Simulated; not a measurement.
# As4Pa2, PBE: a self-consistent calculation at fixed positions

Program: an electronic-structure code (development build), plane waves with its own PAW datasets. The cell is strained, with displaced atoms. It was generated, and needn't be a real material.

## Input

Lengths are in Å, energies in eV and positions fractional. Keys for the starting density, mixing and convergence are left out.

```yaml
crystal:
  lattice:
    - [3.996978, 0.017369, -0.02833]
    - [0.017369, 3.982466, -0.003958]
    - [-0.058023, -0.008107, 8.164739]
  atoms:
    - { symbol: As, position: [0.997239, 0.490672, 0.326489] }
    - { symbol: As, position: [0.502496, 0.014203, 0.670408] }
    - { symbol: As, position: [0.003965, 0.008183, 0.99798] }
    - { symbol: As, position: [0.50136, 0.498262, 0.005712] }
    - { symbol: Pa, position: [0.006918, 0.502043, 0.735575] }
    - { symbol: Pa, position: [0.511326, 0.987328, 0.2647] }
kpoints:
  mp_grid: { grid: [5, 5, 3], shift: [0.0, 0.0, 0.0] }
magnetization:
  spin_polarized: false
scf:
  occupations: { method: gaussian, width: 0.1903 }
  lower_state_search: "off"
hamiltonian:
  pseudopotentials: { kind: paw }
  xc: pbe
basis:
  ecutwfc: 420
```

## Result

- Free energy: -46725.2612 eV per cell, -7787.5435 eV per atom (its zero depends on the PAW datasets)
- Energy extrapolated to zero smearing: -46725.2308 eV per cell
- Valence electrons: 86
- k-points at the start of the run: 38
- Spin: not polarised

Electrons near each atom are the smooth valence density's integral over a sphere (radii in Å: As 1.40, Pa 1.40). The spheres may overlap, only waves up to 11 Å⁻¹ are summed, and the values aren't ionic charges.

| Atom | Electrons |
|---|---|
| As 1 | 14.27 |
| As 2 | 14.26 |
| As 3 | 14.19 |
| As 4 | 14.19 |
| Pa 5 | 9.74 |
| Pa 6 | 9.76 |

Long-wave Fourier components of the smooth valence density, as its integral over the cell times exp(-iG·r), in electrons:

| h k l | d, Å | Re | Im |
|---|---|---|---|
| 0 0 1 | 8.164 | 12.8 | -0.46 |
| 0 0 2 | 4.082 | -3.90 | -0.78 |
| 1 0 0 | 3.997 | 0.00 | 0.40 |
| 0 1 0 | 3.982 | -0.06 | -1.82 |
| 1 0 -1 | 3.610 | -0.55 | 6.57 |
| 0 1 -1 | 3.582 | -0.92 | -7.98 |
| 0 1 1 | 3.577 | 0.53 | 8.09 |
| 1 0 1 | 3.570 | 0.94 | -7.40 |
| 1 0 -2 | 2.876 | -0.22 | -16.3 |
| 0 1 -2 | 2.853 | 0.66 | 13.6 |
| 0 1 2 | 2.848 | 0.05 | -14.0 |
| 1 0 2 | 2.836 | -0.38 | 15.2 |
| 1 1 0 | 2.833 | -8.21 | -0.24 |
| 1 -1 0 | 2.809 | -8.01 | 0.50 |

This state isn't known to be the ground state.
